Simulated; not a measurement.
# Cu2F4, a composed functional: a self-consistent calculation at fixed positions

Program: an electronic-structure code (development build), plane waves with its own PAW datasets. The cell matches entry 9009094 of the Crystallography Open Database, at 1.034 times its volume per atom.

## Input

Lengths are in Å, energies in eV and positions fractional. Keys for the starting density, mixing and convergence are left out.

```yaml
crystal:
  lattice:
    - [4.64121294, 0.0, 0.0]
    - [0.0, 4.59065507, 0.0]
    - [-0.38992256, 0.0, 3.3343222]
  atoms:
    - { symbol: Cu, position: [0.0, 0.0, 0.0], spin: 1.0 }
    - { symbol: Cu, position: [0.5, 0.5, 0.5], spin: -1.0 }
    - { symbol: F, position: [0.3, 0.3, 0.044], spin: 0.0 }
    - { symbol: F, position: [0.2, 0.8, 0.456], spin: 0.0 }
    - { symbol: F, position: [0.7, 0.7, 0.956], spin: 0.0 }
    - { symbol: F, position: [0.8, 0.2, 0.544], spin: 0.0 }
kpoints:
  mp_grid: { grid: [2, 2, 3], shift: [0, 0, 0] }
magnetization:
  spin_polarized: true
scf:
  occupations: { method: fermi_dirac, width: 0.0756 }
hamiltonian:
  pseudopotentials: { kind: paw }
  xc: { preset: r2scan0, exx: 0.085 }
basis:
  ecutwfc: 500
```

## Result

The hybrid ran on the mesh above. Its free energy and density were then corrected to a 4×4×5 mesh, by adding the change that an r2SCAN run showed between the two meshes.

- Free energy: -16499.1541 eV per cell, -2749.8590 eV per atom (its zero depends on the PAW datasets)
- Valence electrons: 66
- k-points at the start of the run: 8
- Spin: collinear
- Total spin moment of the cell: about 0.0 μB

Electrons near each atom are the smooth valence density's integral over a sphere (radii in Å: Cu 1.40, F 0.96). The spheres may overlap, only waves up to 11 Å⁻¹ are summed, and the values aren't ionic charges. The spin moments are the program's own, from other spheres that don't overlap.

| Atom | Electrons | Spin moment, μB |
|---|---|---|
| Cu 1 | 18.67 | 0.80 |
| Cu 2 | 18.67 | -0.80 |
| F 3 | 6.75 | 0.00 |
| F 4 | 6.75 | 0.00 |
| F 5 | 6.75 | 0.00 |
| F 6 | 6.75 | 0.00 |

Long-wave Fourier components of the smooth valence density, as its integral over the cell times exp(-iG·r), in electrons:

| h k l | d, Å | Re | Im |
|---|---|---|---|
| 1 1 0 | 3.253 | 31.8 | 0.00 |
| 1 -1 0 | 3.253 | 31.8 | 0.00 |
| 1 0 -1 | 2.864 | 27.3 | 0.00 |
| 0 1 1 | 2.698 | 21.2 | 0.00 |
| 0 1 -1 | 2.698 | 21.2 | 0.00 |
| 1 0 1 | 2.564 | 15.6 | 0.00 |
| 1 1 -1 | 2.430 | -18.1 | 0.00 |
| 1 -1 -1 | 2.430 | 18.1 | 0.00 |
| 2 0 0 | 2.305 | 10.3 | 0.00 |
| 0 2 0 | 2.295 | 10.3 | 0.00 |
| 1 1 1 | 2.239 | -14.2 | 0.00 |
| 1 -1 1 | 2.239 | 14.2 | 0.00 |
| 2 1 0 | 2.060 | 9.32 | 0.00 |
| 2 -1 0 | 2.060 | -9.32 | 0.00 |

This state isn't known to be the ground state.
